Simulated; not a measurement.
# Al2F6SrBeH3, a composed functional: a self-consistent calculation at fixed positions

Program: an electronic-structure code (development build), plane waves with its own PAW datasets. The cell is a stack of two films. It was generated, and needn't be a real material.

## Input

Lengths are in Å, energies in eV and positions fractional. Keys for the starting density, mixing and convergence are left out.

```yaml
crystal:
  lattice:
    - [5.034315, -0.086904, -0.026767]
    - [-2.440832, -4.395116, -0.082982]
    - [-0.036594, 0.150004, 6.825572]
  atoms:
    - { symbol: Al, position: [0.171299, 0.178788, 0.524495] }
    - { symbol: F, position: [0.150241, 0.664669, 0.133961] }
    - { symbol: F, position: [0.687285, 0.730821, 0.065562] }
    - { symbol: F, position: [0.45483, 0.531738, 0.382468] }
    - { symbol: F, position: [0.934001, 0.060711, 0.345249] }
    - { symbol: F, position: [0.433927, 0.020144, 0.472352] }
    - { symbol: F, position: [0.617747, 0.235481, 0.092486] }
    - { symbol: Al, position: [0.523582, 0.872947, 0.223785] }
    - { symbol: Sr, position: [0.689756, 0.496163, 0.839699] }
    - { symbol: Be, position: [0.367306, 0.829568, 0.743842] }
    - { symbol: H, position: [0.185148, 0.481365, 0.864394] }
    - { symbol: H, position: [0.663173, 0.9496, 0.837866] }
    - { symbol: H, position: [0.157895, 0.993853, 0.865373] }
kpoints:
  mp_grid: { grid: [4, 4, 3], shift: [0.5, 0.5, 0.5] }
magnetization:
  spin_polarized: false
scf:
  occupations: { method: gaussian, width: 0.0215 }
  lower_state_search: "off"
hamiltonian:
  pseudopotentials: { kind: paw }
  xc:
    exchange: { pbe: { weight: 1.0, kappa: 1.028, mu: 0.2727 } }
    correlation: lda
basis:
  ecutwfc: 420
```

## Result

- Free energy: -9838.2517 eV per cell, -756.7886 eV per atom (its zero depends on the PAW datasets)
- Energy extrapolated to zero smearing: -9838.2513 eV per cell
- Valence electrons: 63
- k-points at the start of the run: 24
- Spin: not polarised

Electrons near each atom are the smooth valence density's integral over a sphere (radii in Å: Al 1.40, F 0.96, Sr 1.40, Be 1.31, H 0.66). The spheres may overlap, only waves up to 11 Å⁻¹ are summed, and the values aren't ionic charges.

| Atom | Electrons |
|---|---|
| Al 1 | 3.60 |
| F 2 | 6.79 |
| F 3 | 6.94 |
| F 4 | 6.78 |
| F 5 | 6.87 |
| F 6 | 6.80 |
| F 7 | 6.81 |
| Al 8 | 3.96 |
| Sr 9 | 8.52 |
| Be 10 | 1.85 |
| H 11 | 0.63 |
| H 12 | 0.74 |
| H 13 | 0.62 |

Long-wave Fourier components of the smooth valence density, as its integral over the cell times exp(-iG·r), in electrons:

| h k l | d, Å | Re | Im |
|---|---|---|---|
| 0 0 1 | 6.821 | 5.64 | -13.5 |
| 1 0 0 | 4.442 | -12.8 | 6.86 |
| 0 1 0 | 4.433 | -1.59 | 4.22 |
| 1 -1 0 | 4.314 | 1.52 | -2.86 |
| 0 1 -1 | 3.793 | -11.7 | 9.66 |
| 1 0 -1 | 3.775 | 3.63 | 11.0 |
| 1 0 1 | 3.672 | -0.27 | 10.1 |
| 1 -1 1 | 3.667 | 3.37 | -6.14 |
| 0 1 1 | 3.646 | -7.92 | 2.47 |
| 1 -1 -1 | 3.625 | -10.4 | -6.02 |
| 0 0 2 | 3.410 | 5.54 | 4.37 |
| 0 1 -2 | 2.762 | -0.27 | -0.22 |
| 1 0 -2 | 2.745 | -8.49 | 1.92 |
| 1 -1 2 | 2.692 | -7.10 | 9.64 |

This state isn't known to be the ground state.
